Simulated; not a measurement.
# Ca2Ti2O6, r2SCAN: a self-consistent calculation at fixed positions

Program: an electronic-structure code (development build), plane waves with its own PAW datasets. The cell matches entry 1011211 of the Crystallography Open Database, at 1.037 times its volume per atom.

## Input

Lengths are in Å, energies in eV and positions fractional. Keys for the starting density, mixing and convergence are left out.

```yaml
crystal:
  lattice:
    - [3.84162261, 3.84162261, 0.0]
    - [3.84162261, -3.84162261, 0.0]
    - [0.0, 0.0, 3.84162261]
  atoms:
    - { symbol: Ca, position: [0.0, 0.0, 0.0] }
    - { symbol: Ca, position: [0.5, 0.5, 0.0] }
    - { symbol: Ti, position: [0.0, 0.5, 0.5] }
    - { symbol: Ti, position: [0.5, 0.0, 0.5] }
    - { symbol: O, position: [0.0, 0.5, 0.0] }
    - { symbol: O, position: [0.5, 0.0, 0.0] }
    - { symbol: O, position: [0.25, 0.75, 0.5] }
    - { symbol: O, position: [0.75, 0.25, 0.5] }
    - { symbol: O, position: [0.25, 0.25, 0.5] }
    - { symbol: O, position: [0.75, 0.75, 0.5] }
kpoints:
  mp_grid: { grid: [4, 4, 5], shift: [0.0, 0.0, 0.5] }
magnetization:
  spin_polarized: false
scf:
  occupations: { method: methfessel_paxton, width: 0.0167 }
hamiltonian:
  pseudopotentials: { kind: paw }
  xc: r2scan
basis:
  ecutwfc: 500
```

## Result

- Free energy: -12081.8241 eV per cell, -1208.1824 eV per atom (its zero depends on the PAW datasets)
- Energy extrapolated to zero smearing: -12081.8241 eV per cell
- Valence electrons: 80
- k-points at the start of the run: 18
- Spin: not polarised

Electrons near each atom are the smooth valence density's integral over a sphere (radii in Å: Ca 1.40, Ti 1.40, O 0.95). The spheres may overlap, only waves up to 11 Å⁻¹ are summed, and the values aren't ionic charges.

| Atom | Electrons |
|---|---|
| Ca 1 | 8.34 |
| Ca 2 | 8.34 |
| Ti 3 | 12.32 |
| Ti 4 | 12.32 |
| O 5 | 5.79 |
| O 6 | 5.79 |
| O 7 | 5.79 |
| O 8 | 5.79 |
| O 9 | 5.79 |
| O 10 | 5.79 |

Long-wave Fourier components of the smooth valence density, as its integral over the cell times exp(-iG·r), in electrons:

| h k l | d, Å | Re | Im |
|---|---|---|---|
| 0 0 1 | 3.842 | -13.8 | 0.00 |
| 1 1 0 | 3.842 | -13.8 | 0.00 |
| 1 -1 0 | 3.842 | -13.8 | 0.00 |
| 0 2 0 | 2.716 | 14.9 | 0.00 |
| 1 1 1 | 2.716 | 14.9 | 0.00 |
| 1 1 -1 | 2.716 | 14.9 | 0.00 |
| 1 -1 1 | 2.716 | 14.9 | 0.00 |
| 1 -1 -1 | 2.716 | 14.9 | 0.00 |
| 2 0 0 | 2.716 | 14.9 | 0.00 |
| 0 2 1 | 2.218 | 18.4 | 0.00 |
| 0 2 -1 | 2.218 | 18.4 | 0.00 |
| 2 0 1 | 2.218 | 18.4 | 0.00 |
| 2 0 -1 | 2.218 | 18.4 | 0.00 |
| 0 0 2 | 1.921 | 33.0 | 0.00 |

This state isn't known to be the ground state.
